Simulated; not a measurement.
# Pt6Eu2P2, r2SCAN: a self-consistent calculation at fixed positions

Program: an electronic-structure code (development build), plane waves with its own PAW datasets. The cell matches entry 7701236 of the Crystallography Open Database, at 1.042 times its volume per atom.

## Input

Lengths are in Å, energies in eV and positions fractional. Keys for the starting density, mixing and convergence are left out.

```yaml
crystal:
  lattice:
    - [5.825139, 0.0, 0.0]
    - [0.0, 5.825139, 0.0]
    - [0.0, 0.0, 5.496938]
  atoms:
    - { symbol: Pt, position: [0.0, 0.5, 0.1451] }
    - { symbol: Pt, position: [0.5, 0.0, 0.8549] }
    - { symbol: Pt, position: [0.25, 0.25, 0.5] }
    - { symbol: Pt, position: [0.25, 0.75, 0.5] }
    - { symbol: Pt, position: [0.75, 0.75, 0.5] }
    - { symbol: Pt, position: [0.75, 0.25, 0.5] }
    - { symbol: Eu, position: [0.0, 0.0, 0.0] }
    - { symbol: Eu, position: [0.5, 0.5, 0.0] }
    - { symbol: P, position: [0.0, 0.5, 0.7211] }
    - { symbol: P, position: [0.5, 0.0, 0.2789] }
kpoints:
  mp_grid: { grid: [3, 3, 4], shift: [0.5, 0.5, 0.5] }
magnetization:
  spin_polarized: false
scf:
  occupations: { method: gaussian, width: 0.02 }
hamiltonian:
  pseudopotentials: { kind: paw }
  xc: r2scan
basis:
  ecutwfc: 500
```

## Result

- Free energy: -94295.1389 eV per cell, -9429.5139 eV per atom (its zero depends on the PAW datasets)
- Energy extrapolated to zero smearing: -94295.1389 eV per cell
- Valence electrons: 152
- k-points at the start of the run: 18 (the crystal's symmetry wasn't imposed)
- Spin: not polarised

Electrons near each atom are the smooth valence density's integral over a sphere (radii in Å: Pt 1.40, Eu 1.40, P 1.39). The spheres may overlap, only waves up to 11 Å⁻¹ are summed, and the values aren't ionic charges.

| Atom | Electrons |
|---|---|
| Pt 1 | 17.18 |
| Pt 2 | 17.18 |
| Pt 3 | 17.10 |
| Pt 4 | 17.10 |
| Pt 5 | 17.10 |
| Pt 6 | 17.10 |
| Eu 7 | 14.64 |
| Eu 8 | 14.64 |
| P 9 | 5.20 |
| P 10 | 5.20 |

Long-wave Fourier components of the smooth valence density, as its integral over the cell times exp(-iG·r), in electrons:

| h k l | d, Å | Re | Im |
|---|---|---|---|
| 0 0 1 | 5.497 | -16.2 | 0.00 |
| 1 1 0 | 4.119 | -8.86 | 0.00 |
| 1 -1 0 | 4.119 | -8.86 | 0.00 |
| 0 1 1 | 3.998 | 0.00 | 15.8 |
| 0 1 -1 | 3.998 | 0.00 | -15.8 |
| 1 0 1 | 3.998 | 0.00 | -15.8 |
| 1 0 -1 | 3.998 | 0.00 | 15.8 |
| 1 1 1 | 3.296 | 6.70 | 0.00 |
| 1 1 -1 | 3.296 | 6.70 | 0.00 |
| 1 -1 1 | 3.296 | 6.70 | 0.00 |
| 1 -1 -1 | 3.296 | 6.70 | 0.00 |
| 0 2 0 | 2.913 | 0.65 | 0.01 |
| 2 0 0 | 2.913 | 0.65 | 0.00 |
| 0 0 2 | 2.748 | 50.0 | 0.00 |

This state isn't known to be the ground state.
